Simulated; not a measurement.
# Sb3PbHf2, a composed functional: a self-consistent calculation at fixed positions

Program: an electronic-structure code (development build), plane waves with its own PAW datasets. The cell is a slab in vacuum. It was generated, and needn't be a real material.

## Input

Lengths are in Å, energies in eV and positions fractional. Keys for the starting density, mixing and convergence are left out.

```yaml
crystal:
  lattice:
    - [4.074325, 0.0, 0.0]
    - [0.086118, -4.09589, 0.0]
    - [0.0, 0.0, 21.075051]
  atoms:
    - { symbol: Sb, position: [0.529934, 0.461346, 0.37121] }
    - { symbol: Pb, position: [0.08967, 0.924039, 0.365386] }
    - { symbol: Hf, position: [0.489347, 0.983588, 0.243737] }
    - { symbol: Hf, position: [0.904353, 0.500326, 0.037227] }
    - { symbol: Sb, position: [0.521276, 0.973594, 0.105175] }
    - { symbol: Sb, position: [0.925715, 0.519941, 0.193484] }
kpoints:
  mp_grid: { grid: [5, 5, 1], shift: [0.5, 0.0, 0.0] }
magnetization:
  spin_polarized: false
scf:
  occupations: { method: fermi_dirac }
  lower_state_search: "off"
hamiltonian:
  pseudopotentials: { kind: paw }
  xc:
    exchange: { pbe: { weight: 1.0, kappa: 1.181, mu: 0.1448 } }
    correlation: { pbe: { weight: 1.0, beta: 0.0768 } }
basis:
  ecutwfc: 420
```

## Result

- Free energy: -62248.4641 eV per cell, -10374.7440 eV per atom (its zero depends on the PAW datasets)
- Energy extrapolated to zero smearing: -62248.3654 eV per cell
- Valence electrons: 111
- k-points at the start of the run: 13
- Spin: not polarised

Electrons near each atom are the smooth valence density's integral over a sphere (radii in Å: Sb 1.40, Pb 1.40, Hf 1.40). The spheres may overlap, only waves up to 11 Å⁻¹ are summed, and the values aren't ionic charges.

| Atom | Electrons |
|---|---|
| Sb 1 | 13.19 |
| Pb 2 | 12.21 |
| Hf 3 | 23.81 |
| Hf 4 | 23.63 |
| Sb 5 | 13.11 |
| Sb 6 | 13.13 |

Long-wave Fourier components of the smooth valence density, as its integral over the cell times exp(-iG·r), in electrons:

| h k l | d, Å | Re | Im |
|---|---|---|---|
| 0 0 1 | 21.075 | 23.5 | -75.7 |
| 0 0 2 | 10.537 | -12.2 | -9.05 |
| 0 0 3 | 7.025 | 18.3 | -13.3 |
| 0 0 4 | 5.269 | 3.17 | -12.1 |
| 0 0 5 | 4.215 | 23.3 | -17.9 |
| 0 1 0 | 4.096 | -2.04 | 7.17 |
| 1 0 0 | 4.073 | -7.34 | 13.4 |
| 0 1 1 | 4.021 | -6.52 | -9.70 |
| 0 1 -1 | 4.021 | -18.3 | 11.5 |
| 1 0 1 | 3.999 | 16.5 | 31.2 |
| 1 0 -1 | 3.999 | 7.65 | 0.40 |
| 0 1 2 | 3.818 | -26.1 | -0.84 |
| 0 1 -2 | 3.818 | -28.2 | -5.07 |
| 1 0 2 | 3.799 | 36.2 | 4.05 |

This state isn't known to be the ground state.
